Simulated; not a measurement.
# CoHf4SnNi2, a composed functional: a self-consistent calculation at fixed positions

Program: an electronic-structure code (development build), plane waves with its own PAW datasets. The cell is a known structure type with other elements put in, at an estimated volume. It was generated, and needn't be a real material.

## Input

Lengths are in Å, energies in eV and positions fractional. Keys for the starting density, mixing and convergence are left out.

```yaml
crystal:
  lattice:
    - [0.0, 5.322985, 0.0]
    - [5.322985, 0.0, 0.0]
    - [2.661492, 2.661492, -5.313311]
  atoms:
    - { symbol: Co, position: [0.0, 0.0, 0.0] }
    - { symbol: Hf, position: [0.3702, 0.3702, 0.7384] }
    - { symbol: Hf, position: [0.6298, 0.1086, 0.2616] }
    - { symbol: Hf, position: [0.8914, 0.8914, 0.7384] }
    - { symbol: Hf, position: [0.1086, 0.6298, 0.2616] }
    - { symbol: Sn, position: [0.5, 0.5, 0.0] }
    - { symbol: Ni, position: [0.75, 0.25, 0.5] }
    - { symbol: Ni, position: [0.25, 0.75, 0.5] }
kpoints:
  mp_grid: { grid: [4, 4, 4], shift: [0.0, 0.0, 0.0] }
magnetization:
  spin_polarized: false
scf:
  occupations: { method: cold, width: 0.0125 }
  lower_state_search: "off"
hamiltonian:
  pseudopotentials: { kind: paw }
  xc: { exchange: r2scan, correlation: pbesol }
basis:
  ecutwfc: 500
```

## Result

- Free energy: -85850.6462 eV per cell, -10731.3308 eV per atom (its zero depends on the PAW datasets)
- Energy extrapolated to zero smearing: -85850.6462 eV per cell
- Valence electrons: 171
- k-points at the start of the run: 13
- Spin: not polarised

Electrons near each atom are the smooth valence density's integral over a sphere (radii in Å: Co 1.39, Hf 1.40, Sn 1.40, Ni 1.38). The spheres may overlap, only waves up to 11 Å⁻¹ are summed, and the values aren't ionic charges.

| Atom | Electrons |
|---|---|
| Co 1 | 17.65 |
| Hf 2 | 24.49 |
| Hf 3 | 24.49 |
| Hf 4 | 24.49 |
| Hf 5 | 24.49 |
| Sn 6 | 13.33 |
| Ni 7 | 18.58 |
| Ni 8 | 18.58 |

Long-wave Fourier components of the smooth valence density, as its integral over the cell times exp(-iG·r), in electrons:

| h k l | d, Å | Re | Im |
|---|---|---|---|
| 0 0 1 | 5.313 | -12.3 | 0.00 |
| 0 1 0 | 4.759 | 7.92 | 0.00 |
| 0 1 1 | 4.759 | 7.92 | 0.00 |
| 1 0 0 | 4.759 | 7.92 | 0.00 |
| 1 0 1 | 4.759 | 7.92 | 0.00 |
| 1 1 1 | 3.764 | -5.79 | 0.00 |
| 1 -1 0 | 3.764 | -5.79 | 0.00 |
| 1 1 2 | 3.071 | 49.0 | -70.1 |
| 1 -1 1 | 3.071 | 49.0 | 70.1 |
| 1 -1 -1 | 3.071 | 49.0 | -70.1 |
| 1 1 0 | 3.071 | 49.0 | 70.1 |
| 0 1 2 | 2.949 | 0.93 | 0.00 |
| 0 1 -1 | 2.949 | 0.93 | 0.00 |
| 1 0 2 | 2.949 | 0.93 | 0.00 |

This state isn't known to be the ground state.
